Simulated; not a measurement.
# Ni2Co2O4, PBE: a self-consistent calculation at fixed positions

Program: an electronic-structure code (development build), plane waves with its own PAW datasets. The cell is a known structure type with other elements put in, at an estimated volume. It was generated, and needn't be a real material.

## Input

Lengths are in Å, energies in eV and positions fractional. Keys for the starting density, mixing and convergence are left out.

```yaml
crystal:
  lattice:
    - [1.39389, 0.804762, 5.840129]
    - [-1.39389, 2.414286, 0.0]
    - [1.39389, 4.02381, -5.840129]
  atoms:
    - { symbol: Ni, position: [0.0, 0.0, 0.0], spin: 2.0 }
    - { symbol: Ni, position: [0.5, 0.0, 0.5], spin: 2.0 }
    - { symbol: Co, position: [0.0, 0.5, 0.5], spin: 3.0 }
    - { symbol: Co, position: [0.5, 0.5, 0.0], spin: 3.0 }
    - { symbol: O, position: [0.2243, 0.11215, 0.88785], spin: 0.0 }
    - { symbol: O, position: [0.7243, 0.11215, 0.38785], spin: 0.0 }
    - { symbol: O, position: [0.2757, 0.88785, 0.61215], spin: 0.0 }
    - { symbol: O, position: [0.7757, 0.88785, 0.11215], spin: 0.0 }
kpoints:
  mp_grid: { grid: [4, 7, 4], shift: [0.0, 0.5, 0.5] }
magnetization:
  spin_polarized: true
scf:
  occupations: { method: fermi_dirac }
hamiltonian:
  pseudopotentials: { kind: paw }
  xc: pbe
basis:
  ecutwfc: 420
```

## Result

- Free energy: -24197.9954 eV per cell, -3024.7494 eV per atom (its zero depends on the PAW datasets)
- Energy extrapolated to zero smearing: -24197.9082 eV per cell
- Valence electrons: 94
- k-points at the start of the run: 56
- Spin: collinear
- Total spin moment of the cell: about 1.3 μB

Electrons near each atom are the smooth valence density's integral over a sphere (radii in Å: Ni 1.38, Co 1.39, O 0.95). The spheres may overlap, only waves up to 11 Å⁻¹ are summed, and the values aren't ionic charges. The spin moments are the program's own, from other spheres that don't overlap.

| Atom | Electrons | Spin moment, μB |
|---|---|---|
| Ni 1 | 17.52 | 0.70 |
| Ni 2 | 17.52 | 0.70 |
| Co 3 | 18.38 | -0.01 |
| Co 4 | 18.38 | -0.01 |
| O 5 | 5.73 | 0.01 |
| O 6 | 5.73 | 0.01 |
| O 7 | 5.73 | 0.01 |
| O 8 | 5.73 | 0.01 |

Long-wave Fourier components of the smooth valence density, as its integral over the cell times exp(-iG·r), in electrons:

| h k l | d, Å | Re | Im |
|---|---|---|---|
| 1 0 -1 | 5.840 | -9.28 | 0.00 |
| 2 0 -2 | 2.920 | 43.3 | 0.00 |
| 1 0 1 | 2.392 | 13.1 | 0.00 |
| 0 1 2 | 2.392 | 13.1 | 0.00 |
| 0 1 0 | 2.392 | 13.1 | 0.00 |
| 0 0 2 | 2.328 | 47.3 | 0.00 |
| 1 1 1 | 2.328 | 47.2 | 0.00 |
| 1 -1 -1 | 2.328 | 47.3 | 0.00 |
| 2 0 0 | 2.114 | 29.7 | 0.00 |
| 1 1 -1 | 2.114 | 29.7 | 0.00 |
| 1 -1 -3 | 2.114 | 29.7 | 0.00 |
| 1 0 -3 | 1.988 | -9.15 | 0.00 |
| 2 1 0 | 1.988 | -9.15 | 0.00 |
| 2 -1 -2 | 1.988 | -9.15 | 0.00 |

This state isn't known to be the ground state.
